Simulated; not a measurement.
# Cs2MoCl6, a composed functional: a self-consistent calculation at fixed positions

Program: an electronic-structure code (development build), plane waves with its own PAW datasets. The cell is a slab in vacuum. It was generated, and needn't be a real material.

## Input

Lengths are in Å, energies in eV and positions fractional. Keys for the starting density, mixing and convergence are left out.

```yaml
crystal:
  lattice:
    - [7.479736, 0.0, 0.0]
    - [-3.748795, -6.419667, 0.0]
    - [0.0, 0.0, 21.82252846]
  atoms:
    - { symbol: Cs, position: [0.293918, 0.685323, 0.39335661] }
    - { symbol: Cs, position: [0.959899, 0.013906, 0.53680614] }
    - { symbol: Mo, position: [0.300899, 0.698425, 0.61049427] }
    - { symbol: Cl, position: [0.451663, 0.52485, 0.54011512] }
    - { symbol: Cl, position: [0.989394, 0.538076, 0.53623872] }
    - { symbol: Cl, position: [0.816777, 0.179156, 0.39217655] }
    - { symbol: Cl, position: [0.267826, 0.195794, 0.38950574] }
    - { symbol: Cl, position: [0.824487, 0.730143, 0.39104025] }
    - { symbol: Cl, position: [0.451107, 0.003695, 0.53964033] }
kpoints:
  mp_grid: { grid: [3, 3, 1], shift: [0.5, 0.0, 0.0] }
magnetization:
  spin_polarized: false
scf:
  occupations: { method: fermi_dirac, width: 0.0189 }
  lower_state_search: "off"
hamiltonian:
  pseudopotentials: { kind: paw }
  xc: { exchange: pbe, correlation: pbe }
efield:
  axis: 3
  dipole_correction: true
basis:
  ecutwfc: 420
```

## Result

- Free energy: -22777.5901 eV per cell, -2530.8433 eV per atom (its zero depends on the PAW datasets)
- Energy extrapolated to zero smearing: -22777.5522 eV per cell
- Valence electrons: 74
- k-points at the start of the run: 5
- Spin: not polarised

Electrons near each atom are the smooth valence density's integral over a sphere (radii in Å: Cs 1.40, Mo 1.40, Cl 1.28). The spheres may overlap, only waves up to 11 Å⁻¹ are summed, and the values aren't ionic charges.

| Atom | Electrons |
|---|---|
| Cs 1 | 6.67 |
| Cs 2 | 6.67 |
| Mo 3 | 12.19 |
| Cl 4 | 6.09 |
| Cl 5 | 6.10 |
| Cl 6 | 5.99 |
| Cl 7 | 5.99 |
| Cl 8 | 5.99 |
| Cl 9 | 6.12 |

Long-wave Fourier components of the smooth valence density, as the integral over the cell of the density times exp(-iG·r), in electrons:

| h k l | d, Å | Re | Im |
|---|---|---|---|
| 0 0 1 | 21.823 | -62.3 | -2.99 |
| 0 0 2 | 10.911 | 33.4 | 1.82 |
| 0 0 3 | 7.274 | -1.84 | 4.70 |
| 1 -1 0 | 6.467 | -7.85 | 11.0 |
| 1 0 0 | 6.459 | -0.04 | -14.3 |
| 0 1 0 | 6.420 | -1.74 | 13.8 |
| 1 -1 1 | 6.200 | 2.93 | -15.7 |
| 1 -1 -1 | 6.200 | 9.18 | -1.63 |
| 1 0 1 | 6.194 | 6.48 | 6.99 |
| 1 0 -1 | 6.194 | -6.88 | 15.3 |
| 0 1 1 | 6.159 | -5.82 | -14.0 |
| 0 1 -1 | 6.159 | 8.26 | -7.78 |
| 1 -1 2 | 5.563 | 3.01 | 13.3 |
| 1 -1 -2 | 5.563 | -6.35 | -7.41 |

This state isn't known to be the ground state.
